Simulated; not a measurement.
# Si4Hf4, r2SCAN: a self-consistent calculation at fixed positions

Program: an electronic-structure code (development build), plane waves with its own PAW datasets. The cell is strained, with displaced atoms. It was generated, and needn't be a real material.

## Input

Lengths are in Å, energies in eV and positions fractional. Keys for the starting density, mixing and convergence are left out.

```yaml
crystal:
  lattice:
    - [7.151743, 0.042687, -0.042515]
    - [0.023373, 3.918246, -0.037095]
    - [-0.032233, -0.051364, 5.272988]
  atoms:
    - { symbol: Si, position: [0.072894, 0.307448, 0.632199] }
    - { symbol: Si, position: [0.457652, 0.736007, 0.191181] }
    - { symbol: Si, position: [0.541546, 0.349578, 0.909203] }
    - { symbol: Si, position: [0.957045, 0.722084, 0.349868] }
    - { symbol: Hf, position: [0.210593, 0.170827, 0.089278] }
    - { symbol: Hf, position: [0.303618, 0.733526, 0.640778] }
    - { symbol: Hf, position: [0.666777, 0.284852, 0.419845] }
    - { symbol: Hf, position: [0.820355, 0.738158, 0.8354] }
kpoints:
  mp_grid: { grid: [3, 5, 4], shift: [0.5, 0.5, 0.5] }
magnetization:
  spin_polarized: false
scf:
  occupations: { method: fermi_dirac }
  lower_state_search: "off"
hamiltonian:
  pseudopotentials: { kind: paw }
  xc: r2scan
basis:
  ecutwfc: 500
```

## Result

- Free energy: -65491.6980 eV per cell, -8186.4623 eV per atom (its zero depends on the PAW datasets)
- Energy extrapolated to zero smearing: -65491.6435 eV per cell
- Valence electrons: 120
- k-points at the start of the run: 30
- Spin: not polarised

Electrons near each atom are the smooth valence density's integral over a sphere (radii in Å: Si 1.40, Hf 1.40). The spheres may overlap, only waves up to 11 Å⁻¹ are summed, and the values aren't ionic charges.

| Atom | Electrons |
|---|---|
| Si 1 | 3.81 |
| Si 2 | 3.86 |
| Si 3 | 3.84 |
| Si 4 | 3.51 |
| Hf 5 | 24.07 |
| Hf 6 | 24.19 |
| Hf 7 | 23.99 |
| Hf 8 | 23.97 |

Long-wave Fourier components of the smooth valence density, as its integral over the cell times exp(-iG·r), in electrons:

| h k l | d, Å | Re | Im |
|---|---|---|---|
| 1 0 0 | 7.151 | -4.00 | -4.06 |
| 0 0 1 | 5.272 | -3.55 | 12.7 |
| 1 0 -1 | 4.268 | 20.1 | -15.6 |
| 1 0 1 | 4.220 | 14.7 | -5.04 |
| 0 1 0 | 3.917 | -0.80 | 3.24 |
| 2 0 0 | 3.575 | -48.7 | 0.69 |
| 1 1 0 | 3.453 | 4.94 | -4.98 |
| 1 -1 0 | 3.419 | 4.25 | -18.7 |
| 0 1 -1 | 3.174 | 53.6 | 5.19 |
| 0 1 1 | 3.116 | -31.3 | -6.33 |
| 2 0 -1 | 2.976 | 27.2 | 14.5 |
| 2 0 1 | 2.943 | -31.3 | -2.09 |
| 1 1 -1 | 2.919 | -35.9 | -6.43 |
| 1 -1 1 | 2.883 | 35.8 | -4.52 |

This state isn't known to be the ground state.
